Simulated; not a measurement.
# Se4Cu2Al2, a composed functional: a self-consistent calculation at fixed positions

Program: an electronic-structure code (development build), plane waves with its own PAW datasets. The cell is strained, with displaced atoms. It was generated, and needn't be a real material.

## Input

Lengths are in Å, energies in eV and positions fractional. Keys for the starting density, mixing and convergence are left out.

```yaml
crystal:
  lattice:
    - [0.023705, 5.690054, 0.013286]
    - [5.683939, 0.023705, 0.00684]
    - [2.847172, 2.843962, -5.444676]
  atoms:
    - { symbol: Se, position: [0.439626, 0.363566, 0.762165] }
    - { symbol: Se, position: [0.584753, 0.144055, 0.265423] }
    - { symbol: Se, position: [0.8989, 0.840352, 0.742164] }
    - { symbol: Se, position: [0.126308, 0.653102, 0.277995] }
    - { symbol: Cu, position: [0.982531, 0.964455, 0.035616] }
    - { symbol: Cu, position: [0.785183, 0.242107, 0.479716] }
    - { symbol: Al, position: [0.540854, 0.505436, 0.019663] }
    - { symbol: Al, position: [0.18419, 0.750742, 0.525856] }
kpoints:
  mp_grid: { grid: [4, 4, 4], shift: [0.0, 0.5, 0.5] }
magnetization:
  spin_polarized: false
scf:
  occupations: { method: fermi_dirac }
  lower_state_search: "off"
hamiltonian:
  pseudopotentials: { kind: paw }
  xc:
    exchange: { pbe: { weight: 1.0, kappa: 1.281, mu: 0.2362 } }
    correlation: pbe
basis:
  ecutwfc: 420
```

## Result

- Free energy: -36289.7326 eV per cell, -4536.2166 eV per atom (its zero depends on the PAW datasets)
- Energy extrapolated to zero smearing: -36289.7326 eV per cell
- Valence electrons: 108
- k-points at the start of the run: 32
- Spin: not polarised

Electrons near each atom are the smooth valence density's integral over a sphere (radii in Å: Se 1.40, Cu 1.40, Al 1.40). The spheres may overlap, only waves up to 11 Å⁻¹ are summed, and the values aren't ionic charges.

| Atom | Electrons |
|---|---|
| Se 1 | 15.06 |
| Se 2 | 15.32 |
| Se 3 | 15.57 |
| Se 4 | 15.38 |
| Cu 5 | 18.41 |
| Cu 6 | 18.53 |
| Al 7 | 2.52 |
| Al 8 | 3.08 |

Long-wave Fourier components of the smooth valence density, as the integral over the cell of the density times exp(-iG·r), in electrons:

| h k l | d, Å | Re | Im |
|---|---|---|---|
| 0 0 1 | 5.455 | -3.73 | -5.73 |
| 1 0 0 | 5.055 | 15.9 | 17.7 |
| 0 1 0 | 5.046 | 14.9 | -10.1 |
| 0 1 1 | 5.036 | 10.9 | 10.8 |
| 1 0 1 | 5.035 | 5.71 | -16.1 |
| 1 1 1 | 4.038 | 0.16 | 1.33 |
| 1 -1 0 | 4.005 | -0.64 | -15.5 |
| 1 1 0 | 3.253 | 33.9 | 47.5 |
| 1 1 2 | 3.238 | 21.0 | -43.4 |
| 1 -1 -1 | 3.231 | 29.8 | -45.9 |
| 1 -1 1 | 3.225 | 36.8 | 35.8 |
| 1 0 -1 | 3.071 | 11.1 | -8.92 |
| 0 1 -1 | 3.067 | 14.5 | 20.4 |
| 0 1 2 | 3.060 | 19.7 | -20.4 |

This state isn't known to be the ground state.
